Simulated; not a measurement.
# O3PbTi, r2SCAN: a self-consistent calculation at fixed positions

Program: an electronic-structure code (development build), plane waves with its own PAW datasets. The cell is strained, with displaced atoms. It was generated, and needn't be a real material.

## Input

Lengths are in Å, energies in eV and positions fractional. Keys for the starting density, mixing and convergence are left out.

```yaml
crystal:
  lattice:
    - [3.90112839, -0.03328109, 0.03377098]
    - [-0.03328109, 3.8953817, 0.01200475]
    - [0.03576839, 0.01271478, 4.25840595]
  atoms:
    - { symbol: O, position: [0.49533538, 0.00546568, 0.62506299] }
    - { symbol: O, position: [0.99570402, 0.48414921, 0.60644831] }
    - { symbol: O, position: [0.51885469, 0.51675339, 0.14923908] }
    - { symbol: Pb, position: [0.01425012, 0.00949426, 0.02377262] }
    - { symbol: Ti, position: [0.5108521, 0.49812645, 0.50562602] }
kpoints:
  mp_grid: { grid: [5, 5, 4], shift: [0.5, 0.5, 0.0] }
magnetization:
  spin_polarized: false
scf:
  occupations: { method: gaussian, width: 0.0364 }
  lower_state_search: "off"
hamiltonian:
  pseudopotentials: { kind: paw }
  xc: r2scan
basis:
  ecutwfc: 500
```

## Result

- Free energy: -16134.6468 eV per cell, -3226.9294 eV per atom (its zero depends on the PAW datasets)
- Energy extrapolated to zero smearing: -16134.6468 eV per cell
- Valence electrons: 44
- k-points at the start of the run: 51
- Spin: not polarised

Electrons near each atom are the smooth valence density's integral over a sphere (radii in Å: O 0.95, Pb 1.40, Ti 1.40). The spheres may overlap, only waves up to 11 Å⁻¹ are summed, and the values aren't ionic charges.

| Atom | Electrons |
|---|---|
| O 1 | 5.72 |
| O 2 | 5.72 |
| O 3 | 5.99 |
| Pb 4 | 11.77 |
| Ti 5 | 12.98 |

Long-wave Fourier components of the smooth valence density, as the integral over the cell of the density times exp(-iG·r), in electrons:

| h k l | d, Å | Re | Im |
|---|---|---|---|
| 0 0 1 | 4.258 | -4.11 | 1.66 |
| 1 0 0 | 3.900 | -4.33 | 0.36 |
| 0 1 0 | 3.895 | -4.32 | -0.80 |
| 1 0 1 | 2.901 | 11.5 | 1.01 |
| 0 1 1 | 2.883 | 12.5 | 3.00 |
| 0 1 -1 | 2.865 | 11.0 | -2.21 |
| 1 0 -1 | 2.852 | 10.6 | -2.59 |
| 1 -1 0 | 2.780 | 9.32 | -0.78 |
| 1 1 0 | 2.733 | 9.02 | -2.84 |
| 1 -1 1 | 2.336 | 7.33 | -8.34 |
| 1 -1 -1 | 2.320 | 7.33 | 8.72 |
| 1 1 1 | 2.317 | 6.66 | -9.00 |
| 1 1 -1 | 2.283 | 7.49 | 7.67 |
| 0 0 2 | 2.129 | 9.43 | -11.5 |

This state isn't known to be the ground state.
